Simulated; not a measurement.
# Co5Gd, LDA: a self-consistent calculation at fixed positions

Program: an electronic-structure code (development build), plane waves with its own PAW datasets. The cell is a known structure type with other elements put in, then strained and with its atoms displaced. It was generated, and needn't be a real material.

## Input

Lengths are in Å, energies in eV and positions fractional. Keys for the starting density, mixing and convergence are left out.

```yaml
crystal:
  lattice:
    - [2.541947, 4.356699, 0.010794]
    - [-2.476954, 4.319175, -0.021167]
    - [0.025875, -0.004848, 4.100882]
  atoms:
    - { symbol: Co, position: [0.32638, 0.365533, 0.975151] }
    - { symbol: Co, position: [0.66061, 0.68584, 0.925604] }
    - { symbol: Co, position: [0.502912, 0.486323, 0.425634] }
    - { symbol: Co, position: [0.511796, 0.05582, 0.507526] }
    - { symbol: Co, position: [0.047689, 0.423868, 0.548963] }
    - { symbol: Gd, position: [0.002002, 0.981228, 0.996849] }
kpoints:
  mp_grid: { grid: [4, 4, 5], shift: [0.5, 0.0, 0.5] }
magnetization:
  spin_polarized: false
scf:
  occupations: { method: cold, width: 0.0129 }
  lower_state_search: "off"
hamiltonian:
  pseudopotentials: { kind: paw }
  xc: lda
basis:
  ecutwfc: 420
```

## Result

- Free energy: -34431.1522 eV per cell, -5738.5254 eV per atom (its zero depends on the PAW datasets)
- Energy extrapolated to zero smearing: -34431.1520 eV per cell
- Valence electrons: 103
- k-points at the start of the run: 40
- Spin: not polarised

Electrons near each atom are the smooth valence density's integral over a sphere (radii in Å: Co 1.39, Gd 1.40). The spheres may overlap, only waves up to 11 Å⁻¹ are summed, and the values aren't ionic charges.

| Atom | Electrons |
|---|---|
| Co 1 | 17.00 |
| Co 2 | 16.64 |
| Co 3 | 16.89 |
| Co 4 | 17.02 |
| Co 5 | 16.98 |
| Gd 6 | 15.92 |

Long-wave Fourier components of the smooth valence density, as its integral over the cell times exp(-iG·r), in electrons:

| h k l | d, Å | Re | Im |
|---|---|---|---|
| 1 0 0 | 4.372 | -16.2 | -3.73 |
| 1 1 0 | 4.338 | -13.1 | 7.48 |
| 0 1 0 | 4.316 | -15.8 | -8.88 |
| 0 0 1 | 4.101 | -0.66 | 7.54 |
| 1 0 1 | 3.006 | 9.23 | 5.79 |
| 0 1 -1 | 2.991 | 10.1 | 13.6 |
| 1 1 -1 | 2.984 | 7.98 | 13.4 |
| 1 0 -1 | 2.977 | 12.9 | -4.22 |
| 1 1 1 | 2.976 | 15.2 | -14.0 |
| 0 1 1 | 2.955 | 5.38 | 12.5 |
| 2 1 0 | 2.522 | 18.8 | -5.60 |
| 1 -1 0 | 2.509 | 23.2 | 7.03 |
| 1 2 0 | 2.489 | 19.8 | 8.69 |
| 2 0 0 | 2.186 | 25.9 | -8.73 |

This state isn't known to be the ground state.
